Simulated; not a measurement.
# F3Mg2, a composed functional: a self-consistent calculation at fixed positions

Program: an electronic-structure code (development build), plane waves with its own PAW datasets. The cell is a crystal's, with a point defect. It was generated, and needn't be a real material.

## Input

Lengths are in Å, energies in eV and positions fractional. Keys for the starting density, mixing and convergence are left out.

```yaml
crystal:
  lattice:
    - [4.595848, 0.037653, 0.040423]
    - [0.037653, 4.774221, -0.003818]
    - [0.026712, -0.002523, 3.120612]
  atoms:
    - { symbol: F, position: [0.190882, 0.814705, 0.490528] }
    - { symbol: F, position: [0.727695, 0.70916, 0.02128] }
    - { symbol: F, position: [0.820356, 0.194876, 0.548175] }
    - { symbol: Mg, position: [0.002319, 0.017191, 0.022944] }
    - { symbol: Mg, position: [0.505314, 0.515508, 0.490999] }
kpoints:
  mp_grid: { grid: [4, 4, 6], shift: [0.5, 0.0, 0.0] }
magnetization:
  spin_polarized: false
scf:
  occupations: { method: fermi_dirac }
  lower_state_search: "off"
hamiltonian:
  pseudopotentials: { kind: paw }
  xc:
    exchange: { pbe: { weight: 1.0, kappa: 0.6, mu: 0.2673 } }
    correlation: lyp
basis:
  ecutwfc: 420
```

## Result

- Free energy: -6299.9094 eV per cell, -1259.9819 eV per atom (its zero depends on the PAW datasets)
- Energy extrapolated to zero smearing: -6299.8987 eV per cell
- Valence electrons: 41
- k-points at the start of the run: 48
- Spin: not polarised

Electrons near each atom are the smooth valence density's integral over a sphere (radii in Å: F 0.96, Mg 1.40). The spheres may overlap, only waves up to 11 Å⁻¹ are summed, and the values aren't ionic charges.

| Atom | Electrons |
|---|---|
| F 1 | 6.76 |
| F 2 | 6.75 |
| F 3 | 6.76 |
| Mg 4 | 9.78 |
| Mg 5 | 9.23 |

Long-wave Fourier components of the smooth valence density, as its integral over the cell times exp(-iG·r), in electrons:

| h k l | d, Å | Re | Im |
|---|---|---|---|
| 0 1 0 | 4.774 | 3.06 | 5.95 |
| 1 0 0 | 4.595 | 4.14 | 6.23 |
| 1 1 0 | 3.337 | 20.8 | -4.78 |
| 1 -1 0 | 3.284 | 12.2 | 0.53 |
| 0 0 1 | 3.120 | -5.49 | -0.85 |
| 0 1 -1 | 2.614 | 5.90 | 3.44 |
| 0 1 1 | 2.610 | 10.5 | 3.42 |
| 1 0 1 | 2.602 | 7.61 | 5.08 |
| 1 0 -1 | 2.561 | 9.53 | 4.91 |
| 0 2 0 | 2.387 | 1.47 | -4.48 |
| 2 0 0 | 2.297 | 1.83 | -1.38 |
| 1 1 1 | 2.292 | -13.5 | -0.69 |
| 1 -1 1 | 2.278 | 9.64 | -2.87 |
| 1 1 -1 | 2.267 | -12.8 | -1.49 |

This state isn't known to be the ground state.
